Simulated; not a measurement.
# I8Hf4, PBE: a self-consistent calculation at fixed positions

Program: an electronic-structure code (development build), plane waves with its own PAW datasets. The cell is a known structure type with other elements put in, then strained and with its atoms displaced. It was generated, and needn't be a real material.

## Input

Lengths are in Å, energies in eV and positions fractional. Keys for the starting density, mixing and convergence are left out.

```yaml
crystal:
  lattice:
    - [6.665081, -0.004598, -0.00759]
    - [-0.002522, 3.644955, 0.008754]
    - [-1.456026, 0.035777, 14.590953]
  atoms:
    - { symbol: I, position: [0.051201, 0.276179, 0.887456] }
    - { symbol: I, position: [0.911271, 0.768728, 0.090313] }
    - { symbol: I, position: [0.439657, 0.210442, 0.133155] }
    - { symbol: I, position: [0.553889, 0.812197, 0.856819] }
    - { symbol: Hf, position: [0.706022, 0.232586, 0.984614] }
    - { symbol: Hf, position: [0.300684, 0.766676, 0.013628] }
    - { symbol: Hf, position: [0.192431, 0.275521, 0.495152] }
    - { symbol: Hf, position: [0.793525, 0.748918, 0.491666] }
    - { symbol: I, position: [0.612715, 0.266423, 0.601103] }
    - { symbol: I, position: [0.41586, 0.793235, 0.363472] }
    - { symbol: I, position: [0.825414, 0.327489, 0.366094] }
    - { symbol: I, position: [0.10918, 0.730199, 0.650005] }
kpoints:
  mp_grid: { grid: [3, 5, 2], shift: [0.0, 0.0, 0.0] }
magnetization:
  spin_polarized: false
scf:
  occupations: { method: gaussian, width: 0.1678 }
  lower_state_search: "off"
hamiltonian:
  pseudopotentials: { kind: paw }
  xc: pbe
basis:
  ecutwfc: 420
```

## Result

- Free energy: -122992.4221 eV per cell, -10249.3685 eV per atom (its zero depends on the PAW datasets)
- Energy extrapolated to zero smearing: -122992.4064 eV per cell
- Valence electrons: 240
- k-points at the start of the run: 16
- Spin: not polarised

Electrons near each atom are the smooth valence density's integral over a sphere (radii in Å: I 1.40, Hf 1.40). The spheres may overlap, only waves up to 11 Å⁻¹ are summed, and the values aren't ionic charges.

| Atom | Electrons |
|---|---|
| I 1 | 15.20 |
| I 2 | 15.32 |
| I 3 | 15.33 |
| I 4 | 15.26 |
| Hf 5 | 24.33 |
| Hf 6 | 24.19 |
| Hf 7 | 23.84 |
| Hf 8 | 24.34 |
| I 9 | 15.23 |
| I 10 | 15.16 |
| I 11 | 15.39 |
| I 12 | 15.14 |

Long-wave Fourier components of the smooth valence density, as its integral over the cell times exp(-iG·r), in electrons:

| h k l | d, Å | Re | Im |
|---|---|---|---|
| 0 0 1 | 14.589 | 2.84 | -0.93 |
| 0 0 2 | 7.295 | 94.6 | 6.63 |
| 1 0 0 | 6.631 | -6.09 | 9.64 |
| 1 0 -1 | 6.279 | -20.6 | -12.4 |
| 1 0 1 | 5.821 | -16.8 | 4.14 |
| 1 0 -2 | 5.172 | 19.3 | 9.98 |
| 0 0 3 | 4.863 | 6.64 | -6.95 |
| 1 0 2 | 4.679 | -5.27 | 5.43 |
| 1 0 -3 | 4.124 | -4.40 | 3.21 |
| 1 0 3 | 3.746 | -16.0 | -3.77 |
| 0 0 4 | 3.647 | -7.58 | -6.56 |
| 0 1 0 | 3.645 | 2.74 | 0.81 |
| 0 1 1 | 3.540 | 14.2 | 1.15 |
| 0 1 -1 | 3.532 | 15.7 | 2.48 |

This state isn't known to be the ground state.
